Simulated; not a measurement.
# Mn2Bi2, a composed functional: a self-consistent calculation at fixed positions

Program: an electronic-structure code (development build), plane waves with its own PAW datasets. The cell is strained, with displaced atoms. It was generated, and needn't be a real material.

## Input

Lengths are in Å, energies in eV and positions fractional. Keys for the starting density, mixing and convergence are left out.

```yaml
crystal:
  lattice:
    - [4.326813, -0.009157, -0.004021]
    - [-2.171337, 3.752856, 0.007615]
    - [-0.005723, 0.009211, 6.111372]
  atoms:
    - { symbol: Mn, position: [0.017176, 0.010608, 0.008668], spin: 4.5 }
    - { symbol: Mn, position: [0.992125, 0.001427, 0.504778], spin: -4.5 }
    - { symbol: Bi, position: [0.351919, 0.666061, 0.245709] }
    - { symbol: Bi, position: [0.660366, 0.336068, 0.749244] }
kpoints:
  mp_grid: { grid: [5, 5, 3], shift: [0, 0, 0] }
magnetization:
  spin_polarized: true
scf:
  occupations: { method: methfessel_paxton, width: 0.1988 }
hamiltonian:
  pseudopotentials: { kind: paw }
  xc:
    exchange: pbe
    correlation: pbe
    exx: { coeff: 0.32, omega: 0.257 }
basis:
  ecutwfc: 420
```

## Result

- Free energy: -32599.3016 eV per cell, -8149.8254 eV per atom (its zero depends on the PAW datasets)
- Energy extrapolated to zero smearing: -32599.2999 eV per cell
- Valence electrons: 60
- k-points at the start of the run: 38
- Spin: collinear
- Total spin moment of the cell: about -8.2 μB

Electrons near each atom are the smooth valence density's integral over a sphere (radii in Å: Mn 1.40, Bi 1.40). The spheres may overlap, only waves up to 11 Å⁻¹ are summed, and the values aren't ionic charges. The spin moments are the program's own, from other spheres that don't overlap.

| Atom | Electrons | Spin moment, μB |
|---|---|---|
| Mn 1 | 13.95 | -4.40 |
| Mn 2 | 13.93 | -4.42 |
| Bi 3 | 12.96 | 0.21 |
| Bi 4 | 12.95 | 0.22 |

Long-wave Fourier components of the smooth valence density, as the integral over the cell of the density times exp(-iG·r), in electrons:

| h k l | d, Å | Re | Im |
|---|---|---|---|
| 0 0 1 | 6.111 | 0.27 | -0.33 |
| 1 -1 0 | 3.754 | 14.9 | 0.46 |
| 0 1 0 | 3.748 | 13.2 | -0.81 |
| 1 0 0 | 3.740 | 12.0 | -0.25 |
| 1 -1 -1 | 3.203 | -15.4 | -0.07 |
| 0 1 1 | 3.199 | 14.4 | -0.75 |
| 1 -1 1 | 3.195 | 15.2 | -1.57 |
| 0 1 -1 | 3.191 | -14.6 | -0.03 |
| 1 0 -1 | 3.191 | 13.8 | -2.18 |
| 1 0 1 | 3.190 | -14.1 | -1.63 |
| 0 0 2 | 3.056 | 4.55 | -2.28 |
| 1 -1 -2 | 2.373 | 22.1 | 1.33 |
| 0 1 2 | 2.372 | 23.5 | -1.98 |
| 1 0 -2 | 2.367 | 24.1 | 0.51 |

This state isn't known to be the ground state.
